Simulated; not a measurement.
# O10Rb5Sm5, revPBE: a self-consistent calculation at fixed positions

Program: an electronic-structure code (development build), plane waves with its own PAW datasets. The cell is a slab in vacuum. It was generated, and needn't be a real material.

## Input

Lengths are in Å, energies in eV and positions fractional. Keys for the starting density, mixing and convergence are left out.

```yaml
crystal:
  lattice:
    - [6.653403, 0.0, 0.0]
    - [-0.928481, -3.364736, 0.0]
    - [0.0, 0.0, 27.633855]
  atoms:
    - { symbol: O, position: [0.623337, 0.475543, 0.063996] }
    - { symbol: O, position: [0.548144, 0.955018, 0.169572] }
    - { symbol: O, position: [0.451127, 0.382772, 0.277292] }
    - { symbol: O, position: [0.390265, 0.883638, 0.384347] }
    - { symbol: O, position: [0.314224, 0.324293, 0.492288] }
    - { symbol: O, position: [0.328409, 0.856256, 0.016396] }
    - { symbol: O, position: [0.250568, 0.315556, 0.126389] }
    - { symbol: O, position: [0.169696, 0.730067, 0.230339] }
    - { symbol: O, position: [0.106076, 0.239259, 0.33772] }
    - { symbol: O, position: [0.038941, 0.662491, 0.444324] }
    - { symbol: Rb, position: [0.978672, 0.183578, 0.039536] }
    - { symbol: Rb, position: [0.899593, 0.611657, 0.149116] }
    - { symbol: Rb, position: [0.835065, 0.094818, 0.250697] }
    - { symbol: Rb, position: [0.744553, 0.546508, 0.359844] }
    - { symbol: Rb, position: [0.672791, 0.008639, 0.470843] }
    - { symbol: Sm, position: [0.431647, 0.863304, 0.090921] }
    - { symbol: Sm, position: [0.356614, 0.362299, 0.201371] }
    - { symbol: Sm, position: [0.282552, 0.824813, 0.308433] }
    - { symbol: Sm, position: [0.197039, 0.26497, 0.416312] }
    - { symbol: Sm, position: [0.121648, 0.752679, 0.520388] }
kpoints:
  mp_grid: { grid: [3, 5, 1], shift: [0.0, 0.0, 0.0] }
magnetization:
  spin_polarized: false
scf:
  occupations: { method: fermi_dirac, width: 0.0256 }
  lower_state_search: "off"
hamiltonian:
  pseudopotentials: { kind: paw }
  xc: revpbe
basis:
  ecutwfc: 420
```

## Result

- Free energy: -63301.4641 eV per cell, -3165.0732 eV per atom (its zero depends on the PAW datasets)
- Energy extrapolated to zero smearing: -63301.3674 eV per cell
- Valence electrons: 185
- k-points at the start of the run: 8
- Spin: not polarised

Electrons near each atom are the smooth valence density's integral over a sphere (radii in Å: O 0.95, Rb 1.40, Sm 1.40). The spheres may overlap, only waves up to 11 Å⁻¹ are summed, and the values aren't ionic charges.

| Atom | Electrons |
|---|---|
| O 1 | 5.57 |
| O 2 | 5.67 |
| O 3 | 5.73 |
| O 4 | 5.69 |
| O 5 | 5.69 |
| O 6 | 5.43 |
| O 7 | 5.70 |
| O 8 | 5.72 |
| O 9 | 5.71 |
| O 10 | 5.77 |
| Rb 11 | 7.50 |
| Rb 12 | 7.55 |
| Rb 13 | 7.54 |
| Rb 14 | 7.53 |
| Rb 15 | 7.52 |
| Sm 16 | 13.98 |
| Sm 17 | 14.09 |
| Sm 18 | 14.13 |
| Sm 19 | 14.16 |
| Sm 20 | 13.96 |

Long-wave Fourier components of the smooth valence density, as the integral over the cell of the density times exp(-iG·r), in electrons:

| h k l | d, Å | Re | Im |
|---|---|---|---|
| 0 0 1 | 27.634 | -18.4 | -107 |
| 0 0 2 | 13.817 | 11.6 | -4.02 |
| 0 0 3 | 9.211 | -16.7 | -28.0 |
| 0 0 4 | 6.909 | 10.2 | -6.06 |
| 1 0 0 | 6.414 | -8.04 | -52.5 |
| 1 0 1 | 6.248 | -50.2 | 29.5 |
| 1 0 -1 | 6.248 | 7.06 | 2.40 |
| 1 0 2 | 5.817 | 18.9 | 10.8 |
| 1 0 -2 | 5.817 | 5.24 | -16.4 |
| 0 0 5 | 5.527 | -11.9 | -11.2 |
| 1 0 3 | 5.263 | -2.32 | 8.14 |
| 1 0 -3 | 5.263 | -0.84 | -0.83 |
| 1 0 4 | 4.700 | 7.84 | -3.11 |
| 1 0 -4 | 4.700 | 10.2 | -10.4 |

This state isn't known to be the ground state. Spin polarisation was switched off, and a magnetic state may lie much lower.
